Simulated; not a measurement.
# YB2Ru3SBeO4, PBE: a self-consistent calculation at fixed positions

Program: an electronic-structure code (development build), plane waves with its own PAW datasets. The cell is a stack of two films. It was generated, and needn't be a real material.

## Input

Lengths are in Å, energies in eV and positions fractional. Keys for the starting density, mixing and convergence are left out.

```yaml
crystal:
  lattice:
    - [4.906889, -0.030159, -0.032931]
    - [-2.426635, -4.302312, 0.100014]
    - [-0.050103, -0.143011, 7.397073]
  atoms:
    - { symbol: "Y", position: [0.905925, 0.030749, 0.107166] }
    - { symbol: B, position: [0.528687, 0.34323, 0.115612] }
    - { symbol: B, position: [0.216758, 0.667592, 0.113179] }
    - { symbol: Ru, position: [0.899633, 0.51512, 0.356872] }
    - { symbol: Ru, position: [0.38365, 0.534626, 0.339052] }
    - { symbol: Ru, position: [0.371812, 0.988206, 0.344511] }
    - { symbol: S, position: [0.535281, 0.23469, 0.727836] }
    - { symbol: Be, position: [0.861787, 0.851107, 0.831739] }
    - { symbol: O, position: [0.590776, 0.567609, 0.774623] }
    - { symbol: O, position: [0.72875, 0.105286, 0.828089] }
    - { symbol: O, position: [0.680556, 0.256821, 0.579965] }
    - { symbol: O, position: [0.162406, 0.949223, 0.743275] }
kpoints:
  mp_grid: { grid: [4, 4, 3], shift: [0.5, 0.5, 0.5] }
magnetization:
  spin_polarized: false
scf:
  occupations: { method: fermi_dirac }
  lower_state_search: "off"
hamiltonian:
  pseudopotentials: { kind: paw }
  xc: pbe
basis:
  ecutwfc: 420
```

## Result

- Free energy: -25047.6882 eV per cell, -2087.3073 eV per atom (its zero depends on the PAW datasets)
- Energy extrapolated to zero smearing: -25047.5431 eV per cell
- Valence electrons: 97
- k-points at the start of the run: 24
- Spin: not polarised

Electrons near each atom are the smooth valence density's integral over a sphere (radii in Å: Y 1.40, B 1.15, Ru 1.40, S 1.32, Be 1.31, O 0.95). The spheres may overlap, only waves up to 11 Å⁻¹ are summed, and the values aren't ionic charges.

| Atom | Electrons |
|---|---|
| Y 1 | 9.10 |
| B 2 | 2.58 |
| B 3 | 2.73 |
| Ru 4 | 15.68 |
| Ru 5 | 15.76 |
| Ru 6 | 15.66 |
| S 7 | 9.69 |
| Be 8 | 5.09 |
| O 9 | 5.91 |
| O 10 | 5.97 |
| O 11 | 6.33 |
| O 12 | 5.79 |

Long-wave Fourier components of the smooth valence density, as its integral over the cell times exp(-iG·r), in electrons:

| h k l | d, Å | Re | Im |
|---|---|---|---|
| 0 0 1 | 7.392 | -15.2 | -19.9 |
| 0 1 0 | 4.315 | -1.93 | -3.80 |
| 1 0 0 | 4.289 | -10.5 | 2.24 |
| 1 -1 0 | 4.242 | -9.18 | -10.3 |
| 0 1 1 | 3.791 | 18.4 | 10.9 |
| 1 -1 -1 | 3.729 | 8.31 | 4.55 |
| 1 0 1 | 3.721 | -5.07 | 3.76 |
| 1 0 -1 | 3.698 | 20.3 | 6.95 |
| 0 0 2 | 3.696 | -23.2 | 22.8 |
| 0 1 -1 | 3.665 | 4.54 | -9.78 |
| 1 -1 1 | 3.631 | 16.5 | 16.7 |
| 0 1 2 | 2.862 | -6.14 | -13.9 |
| 1 -1 -2 | 2.831 | -5.07 | 13.4 |
| 1 0 2 | 2.810 | 13.4 | -2.34 |

This state isn't known to be the ground state.
